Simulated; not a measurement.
# Se4Rh2Ni, PBE: a self-consistent calculation at fixed positions

Program: an electronic-structure code (development build), plane waves with its own PAW datasets. The cell is strained, with displaced atoms. It was generated, and needn't be a real material.

## Input

Lengths are in Å, energies in eV and positions fractional. Keys for the starting density, mixing and convergence are left out.

```yaml
crystal:
  lattice:
    - [-0.025325, 3.618957, -0.026892]
    - [6.218307, -1.852222, 0.026599]
    - [2.994854, 0.02003, -5.444545]
  atoms:
    - { symbol: Se, position: [0.121901, 0.242139, 0.54197] }
    - { symbol: Se, position: [0.878525, 0.766443, 0.44729] }
    - { symbol: Se, position: [0.632694, 0.275422, 0.014806] }
    - { symbol: Se, position: [0.35673, 0.733077, 0.970188] }
    - { symbol: Rh, position: [0.733766, 0.466299, 0.29592] }
    - { symbol: Rh, position: [0.281749, 0.542214, 0.707422] }
    - { symbol: Ni, position: [0.995784, 0.007567, 0.995205] }
kpoints:
  mp_grid: { grid: [5, 4, 4], shift: [0.0, 0.5, 0.0] }
magnetization:
  spin_polarized: false
scf:
  occupations: { method: fermi_dirac }
  lower_state_search: "off"
hamiltonian:
  pseudopotentials: { kind: paw }
  xc: pbe
basis:
  ecutwfc: 420
```

## Result

- Free energy: -40523.9084 eV per cell, -5789.1298 eV per atom (its zero depends on the PAW datasets)
- Energy extrapolated to zero smearing: -40523.8444 eV per cell
- Valence electrons: 116
- k-points at the start of the run: 40
- Spin: not polarised

Electrons near each atom are the smooth valence density's integral over a sphere (radii in Å: Se 1.40, Rh 1.40, Ni 1.38). The spheres may overlap, only waves up to 11 Å⁻¹ are summed, and the values aren't ionic charges.

| Atom | Electrons |
|---|---|
| Se 1 | 15.29 |
| Se 2 | 15.28 |
| Se 3 | 15.11 |
| Se 4 | 15.12 |
| Rh 5 | 16.55 |
| Rh 6 | 16.57 |
| Ni 7 | 17.68 |

Long-wave Fourier components of the smooth valence density, as the integral over the cell of the density times exp(-iG·r), in electrons:

| h k l | d, Å | Re | Im |
|---|---|---|---|
| 0 0 1 | 5.450 | 9.25 | 0.98 |
| 0 1 0 | 5.443 | -13.6 | 0.02 |
| 0 1 1 | 5.342 | 16.0 | -0.44 |
| 1 -1 0 | 3.454 | 14.1 | 0.61 |
| 1 0 0 | 3.414 | 12.5 | 0.03 |
| 0 1 -1 | 3.166 | 17.0 | -0.78 |
| 1 0 1 | 3.135 | 13.1 | -1.83 |
| 1 -1 -1 | 3.119 | 11.6 | 0.29 |
| 0 1 2 | 3.106 | 14.9 | -1.87 |
| 0 2 1 | 3.102 | 19.7 | -1.49 |
| 1 -1 1 | 2.751 | -39.6 | -0.80 |
| 0 0 2 | 2.725 | 32.5 | 4.11 |
| 0 2 0 | 2.721 | -9.23 | -0.04 |
| 1 -2 -1 | 2.712 | 27.9 | 1.91 |

This state isn't known to be the ground state. Spin polarisation was switched off, and a magnetic state may lie much lower.
